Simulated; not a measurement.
# Si2UCu2, a composed functional: a self-consistent calculation at fixed positions

Program: an electronic-structure code (development build), plane waves with its own PAW datasets. The cell matches entry 1534211 of the Crystallography Open Database, at 1.021 times its volume per atom.

## Input

Lengths are in Å, energies in eV and positions fractional. Keys for the starting density, mixing and convergence are left out.

```yaml
crystal:
  lattice:
    - [-2.00405067, 2.00405067, 5.00333073]
    - [2.00405067, -2.00405067, 5.00333073]
    - [2.00405067, 2.00405067, -5.00333073]
  atoms:
    - { symbol: Si, position: [0.382, 0.382, 0.0] }
    - { symbol: Si, position: [0.618, 0.618, 0.0] }
    - { symbol: U, position: [0.0, 0.0, 0.0] }
    - { symbol: Cu, position: [0.75, 0.25, 0.5] }
    - { symbol: Cu, position: [0.25, 0.75, 0.5] }
kpoints:
  mp_grid: { grid: [5, 5, 6], shift: [0.5, 0.5, 0.0] }
magnetization:
  spin_polarized: false
scf:
  occupations: { method: fermi_dirac, width: 0.1026 }
  lower_state_search: "off"
hamiltonian:
  pseudopotentials: { kind: paw }
  xc:
    exchange: { pbe: { weight: 1.0, kappa: 0.793, mu: 0.2624 } }
    correlation: pbe
basis:
  ecutwfc: 420
```

## Result

- Free energy: -28747.4745 eV per cell, -5749.4949 eV per atom (its zero depends on the PAW datasets)
- Energy extrapolated to zero smearing: -28747.2992 eV per cell
- Valence electrons: 60
- k-points at the start of the run: 48
- Spin: not polarised

Electrons near each atom are the smooth valence density's integral over a sphere (radii in Å: Si 1.40, U 1.40, Cu 1.40). The spheres may overlap, only waves up to 11 Å⁻¹ are summed, and the values aren't ionic charges.

| Atom | Electrons |
|---|---|
| Si 1 | 3.70 |
| Si 2 | 3.70 |
| U 3 | 10.82 |
| Cu 4 | 18.79 |
| Cu 5 | 18.79 |

Long-wave Fourier components of the smooth valence density, as the integral over the cell of the density times exp(-iG·r), in electrons:

| h k l | d, Å | Re | Im |
|---|---|---|---|
| 1 1 -1 | 5.003 | -24.0 | 0.00 |
| 0 1 0 | 3.721 | 4.72 | 0.00 |
| 0 1 -1 | 3.721 | 4.72 | 0.00 |
| 1 0 0 | 3.721 | 4.72 | 0.00 |
| 1 0 -1 | 3.721 | 4.72 | 0.00 |
| 0 0 1 | 2.834 | -21.7 | 0.00 |
| 1 -1 0 | 2.834 | -21.7 | 0.00 |
| 1 2 -2 | 2.564 | 4.76 | 0.00 |
| 1 2 -1 | 2.564 | 4.76 | 0.00 |
| 2 1 -2 | 2.564 | 4.76 | 0.00 |
| 2 1 -1 | 2.564 | 4.76 | 0.00 |
| 2 2 -2 | 2.502 | 29.1 | 0.00 |
| 0 2 -1 | 2.466 | 30.0 | 0.00 |
| 1 1 0 | 2.466 | 30.0 | 0.00 |

This state isn't known to be the ground state.
